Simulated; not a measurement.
# Cu2Te4Ga2, PBE: a self-consistent calculation at fixed positions

Program: an electronic-structure code (development build), plane waves with its own PAW datasets. The cell is strained, with displaced atoms. It was generated, and needn't be a real material.

## Input

Lengths are in Å, energies in eV and positions fractional. Keys for the starting density, mixing and convergence are left out.

```yaml
crystal:
  lattice:
    - [0.125833, 5.961524, 0.118423]
    - [5.781431, 0.125833, -0.059333]
    - [3.012579, 2.926027, -5.859037]
  atoms:
    - { symbol: Cu, position: [0.018762, 0.02031, 0.966935] }
    - { symbol: Cu, position: [0.756215, 0.208939, 0.50234] }
    - { symbol: Te, position: [0.433083, 0.307297, 0.794194] }
    - { symbol: Te, position: [0.580676, 0.127725, 0.245879] }
    - { symbol: Te, position: [0.917578, 0.939897, 0.689363] }
    - { symbol: Te, position: [0.148226, 0.656161, 0.22986] }
    - { symbol: Ga, position: [0.511881, 0.490673, 0.9957] }
    - { symbol: Ga, position: [0.267647, 0.790296, 0.502328] }
kpoints:
  mp_grid: { grid: [4, 4, 3], shift: [0.5, 0.5, 0.0] }
magnetization:
  spin_polarized: false
scf:
  occupations: { method: fermi_dirac }
  lower_state_search: "off"
hamiltonian:
  pseudopotentials: { kind: paw }
  xc: pbe
basis:
  ecutwfc: 420
```

## Result

- Free energy: -48733.1042 eV per cell, -6091.6380 eV per atom (its zero depends on the PAW datasets)
- Energy extrapolated to zero smearing: -48733.0953 eV per cell
- Valence electrons: 128
- k-points at the start of the run: 24
- Spin: not polarised

Electrons near each atom are the smooth valence density's integral over a sphere (radii in Å: Cu 1.40, Te 1.40, Ga 1.40). The spheres may overlap, only waves up to 11 Å⁻¹ are summed, and the values aren't ionic charges.

| Atom | Electrons |
|---|---|
| Cu 1 | 18.58 |
| Cu 2 | 19.06 |
| Te 3 | 14.33 |
| Te 4 | 14.52 |
| Te 5 | 14.62 |
| Te 6 | 14.22 |
| Ga 7 | 12.53 |
| Ga 8 | 12.39 |

Long-wave Fourier components of the smooth valence density, as the integral over the cell of the density times exp(-iG·r), in electrons:

| h k l | d, Å | Re | Im |
|---|---|---|---|
| 0 0 1 | 5.884 | 0.37 | 2.96 |
| 1 0 0 | 5.401 | 1.14 | 1.80 |
| 0 1 1 | 5.230 | 1.12 | 7.29 |
| 1 0 1 | 5.228 | -5.33 | -6.29 |
| 0 1 0 | 5.142 | 22.3 | -14.5 |
| 1 1 1 | 4.239 | 1.14 | 6.92 |
| 1 -1 0 | 4.059 | -2.26 | -8.51 |
| 1 1 0 | 3.461 | 55.6 | 34.8 |
| 1 1 2 | 3.418 | 47.1 | -37.7 |
| 1 -1 -1 | 3.410 | 43.3 | -47.0 |
| 1 0 -1 | 3.338 | 4.04 | -15.8 |
| 0 1 2 | 3.278 | 15.1 | -5.27 |
| 1 -1 1 | 3.276 | 46.9 | 31.9 |
| 1 0 2 | 3.216 | 13.0 | 1.29 |

This state isn't known to be the ground state.
